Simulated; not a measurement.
# S4CrNb2, PBE: a self-consistent calculation at fixed positions

Program: an electronic-structure code (development build), plane waves with its own PAW datasets. The cell is a known structure type with other elements put in, then strained and with its atoms displaced. It was generated, and needn't be a real material.

## Input

Lengths are in Å, energies in eV and positions fractional. Keys for the starting density, mixing and convergence are left out.

```yaml
crystal:
  lattice:
    - [0.01564, 3.264464, 0.004974]
    - [3.7861, -1.606524, 5.154652]
    - [2.918931, 0.00581, -5.168798]
  atoms:
    - { symbol: S, position: [0.646335, 0.273841, 0.979168] }
    - { symbol: S, position: [0.360845, 0.726353, 0.025814] }
    - { symbol: Cr, position: [0.996002, 0.006919, 0.004666] }
    - { symbol: S, position: [0.907017, 0.798762, 0.550438] }
    - { symbol: S, position: [0.107759, 0.204039, 0.443724] }
    - { symbol: Nb, position: [0.232681, 0.513233, 0.312899] }
    - { symbol: Nb, position: [0.761098, 0.482613, 0.671088] }
kpoints:
  mp_grid: { grid: [6, 3, 4], shift: [0.0, 0.5, 0.0] }
magnetization:
  spin_polarized: false
scf:
  occupations: { method: fermi_dirac }
  lower_state_search: "off"
hamiltonian:
  pseudopotentials: { kind: paw }
  xc: pbe
basis:
  ecutwfc: 420
```

## Result

- Free energy: -16096.4679 eV per cell, -2299.4954 eV per atom (its zero depends on the PAW datasets)
- Energy extrapolated to zero smearing: -16096.3761 eV per cell
- Valence electrons: 64
- k-points at the start of the run: 38
- Spin: not polarised

Electrons near each atom are the smooth valence density's integral over a sphere (radii in Å: S 1.32, Cr 1.40, Nb 1.40). The spheres may overlap, only waves up to 11 Å⁻¹ are summed, and the values aren't ionic charges.

| Atom | Electrons |
|---|---|
| S 1 | 5.55 |
| S 2 | 5.49 |
| Cr 3 | 13.48 |
| S 4 | 5.61 |
| S 5 | 5.67 |
| Nb 6 | 11.75 |
| Nb 7 | 11.71 |

Long-wave Fourier components of the smooth valence density, as its integral over the cell times exp(-iG·r), in electrons:

| h k l | d, Å | Re | Im |
|---|---|---|---|
| 0 1 0 | 5.839 | -7.55 | -0.84 |
| 0 0 1 | 5.414 | 3.49 | -1.13 |
| 0 1 -1 | 5.164 | 16.7 | -0.49 |
| 0 1 1 | 3.345 | 14.2 | -0.26 |
| 0 2 -1 | 3.169 | 6.32 | -0.76 |
| 1 0 0 | 3.152 | 12.0 | 0.13 |
| 1 -1 0 | 3.136 | 7.58 | 0.58 |
| 0 1 -2 | 2.963 | 14.4 | -0.65 |
| 0 2 0 | 2.920 | 13.1 | -0.39 |
| 1 -1 1 | 2.861 | 16.1 | 1.22 |
| 1 0 -1 | 2.857 | 14.9 | 0.37 |
| 0 0 2 | 2.707 | 8.73 | -1.29 |
| 1 0 1 | 2.607 | -8.90 | -0.58 |
| 1 -1 -1 | 2.587 | -7.37 | 1.47 |

This state isn't known to be the ground state.
